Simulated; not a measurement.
# ClLuO4Bi2, r2SCAN0: a self-consistent calculation at fixed positions

Program: an electronic-structure code (development build), plane waves with its own PAW datasets. The cell is strained, with displaced atoms. It was generated, and needn't be a real material.

## Input

Lengths are in Å, energies in eV and positions fractional. Keys for the starting density, mixing and convergence are left out.

```yaml
crystal:
  lattice:
    - [3.974463, -0.185421, 0.009616]
    - [-0.185421, 3.877607, -0.099106]
    - [0.022275, -0.229568, 8.991072]
  atoms:
    - { symbol: Cl, position: [0.993667, 0.991392, 0.500819] }
    - { symbol: Lu, position: [0.985566, 0.005299, 0.999729] }
    - { symbol: O, position: [0.487525, 0.988518, 0.850444] }
    - { symbol: O, position: [0.988541, 0.503437, 0.852156] }
    - { symbol: O, position: [0.502314, 0.004967, 0.153031] }
    - { symbol: O, position: [0.030467, 0.500208, 0.154428] }
    - { symbol: Bi, position: [0.506198, 0.478499, 0.734081] }
    - { symbol: Bi, position: [0.533747, 0.482977, 0.279289] }
kpoints:
  mp_grid: { grid: [3, 3, 1], shift: [0, 0, 0] }
magnetization:
  spin_polarized: false
scf:
  occupations: { method: fermi_dirac }
hamiltonian:
  pseudopotentials: { kind: paw }
  xc: r2scan0
basis:
  ecutwfc: 500
```

## Result

The hybrid ran on the mesh above. Its free energy and density were then corrected to a 5×5×2 mesh, by adding the change that an r2SCAN run showed between the two meshes.

- Free energy: -42918.3985 eV per cell, -5364.7998 eV per atom (its zero depends on the PAW datasets)
- Valence electrons: 86
- k-points at the start of the run: 5
- Spin: not polarised

Electrons near each atom are the smooth valence density's integral over a sphere (radii in Å: Cl 1.28, Lu 1.40, O 0.95, Bi 1.40). The spheres may overlap, only waves up to 11 Å⁻¹ are summed, and the values aren't ionic charges.

| Atom | Electrons |
|---|---|
| Cl 1 | 6.21 |
| Lu 2 | 22.78 |
| O 3 | 5.76 |
| O 4 | 5.75 |
| O 5 | 5.74 |
| O 6 | 5.72 |
| Bi 7 | 12.67 |
| Bi 8 | 12.64 |

Long-wave Fourier components of the smooth valence density, as its integral over the cell times exp(-iG·r), in electrons:

| h k l | d, Å | Re | Im |
|---|---|---|---|
| 0 0 1 | 8.982 | 26.9 | -0.01 |
| 0 0 2 | 4.491 | -1.71 | 1.92 |
| 1 0 0 | 3.961 | 4.80 | 3.46 |
| 0 1 0 | 3.861 | 4.87 | -2.38 |
| 1 0 1 | 3.626 | 17.9 | 0.39 |
| 1 0 -1 | 3.623 | 16.2 | 0.86 |
| 0 1 -1 | 3.614 | 17.4 | -0.41 |
| 0 1 1 | 3.484 | 16.7 | -0.35 |
| 0 1 -2 | 3.004 | 36.1 | 2.63 |
| 0 0 3 | 2.994 | 2.69 | 0.14 |
| 1 0 2 | 2.973 | 33.9 | -0.82 |
| 1 0 -2 | 2.969 | 36.5 | 1.22 |
| 1 -1 0 | 2.905 | 16.8 | -1.30 |
| 0 1 2 | 2.857 | 33.6 | 0.01 |

This state isn't known to be the ground state.
